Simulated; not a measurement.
# Cs3F3, r2SCAN: a self-consistent calculation at fixed positions

Program: an electronic-structure code (development build), plane waves with its own PAW datasets. The cell is a slab in vacuum. It was generated, and needn't be a real material.

## Input

Lengths are in Å, energies in eV and positions fractional. Keys for the starting density, mixing and convergence are left out.

```yaml
crystal:
  lattice:
    - [4.366745, 0.0, 0.0]
    - [2.110053, -3.723447, 0.0]
    - [0.0, 0.0, 25.90680609]
  atoms:
    - { symbol: Cs, position: [0.265538, 0.236172, 0.39803068] }
    - { symbol: Cs, position: [0.57933, 0.593167, 0.53262228] }
    - { symbol: Cs, position: [0.012808, 0.799478, 0.67190089] }
    - { symbol: F, position: [0.567766, 0.596547, 0.32809911] }
    - { symbol: F, position: [0.933997, 0.88532, 0.47109578] }
    - { symbol: F, position: [0.327065, 0.226108, 0.60569598] }
kpoints:
  mp_grid: { grid: [5, 5, 1], shift: [0.0, 0.5, 0.0] }
magnetization:
  spin_polarized: false
scf:
  occupations: { method: fermi_dirac }
  lower_state_search: "off"
hamiltonian:
  pseudopotentials: { kind: paw }
  xc: r2scan
efield:
  axis: 3
  dipole_correction: true
basis:
  ecutwfc: 500
```

## Result

- Free energy: -19492.2143 eV per cell, -3248.7024 eV per atom (its zero depends on the PAW datasets)
- Energy extrapolated to zero smearing: -19492.1426 eV per cell
- Valence electrons: 48
- k-points at the start of the run: 13
- Spin: not polarised

Electrons near each atom are the smooth valence density's integral over a sphere (radii in Å: Cs 1.40, F 0.96). The spheres may overlap, only waves up to 11 Å⁻¹ are summed, and the values aren't ionic charges.

| Atom | Electrons |
|---|---|
| Cs 1 | 6.67 |
| Cs 2 | 6.69 |
| Cs 3 | 6.68 |
| F 4 | 6.55 |
| F 5 | 6.69 |
| F 6 | 6.69 |

Long-wave Fourier components of the smooth valence density, as its integral over the cell times exp(-iG·r), in electrons:

| h k l | d, Å | Re | Im |
|---|---|---|---|
| 0 0 1 | 25.907 | -35.5 | 1.07 |
| 0 0 2 | 12.953 | 9.69 | -0.72 |
| 0 0 3 | 8.636 | 7.65 | 0.04 |
| 0 0 4 | 6.477 | -7.08 | -0.01 |
| 0 0 5 | 5.181 | -2.63 | -0.55 |
| 0 0 6 | 4.318 | 7.63 | 2.81 |
| 1 0 0 | 3.799 | -2.73 | -3.09 |
| 1 0 1 | 3.759 | 4.74 | 7.63 |
| 1 0 -1 | 3.759 | -2.03 | -3.09 |
| 1 1 0 | 3.734 | -0.76 | 2.61 |
| 0 1 0 | 3.723 | -1.31 | 3.59 |
| 0 0 7 | 3.701 | -3.91 | -5.43 |
| 1 1 1 | 3.696 | -6.22 | -5.31 |
| 1 1 -1 | 3.696 | 8.75 | -0.38 |

This state isn't known to be the ground state.
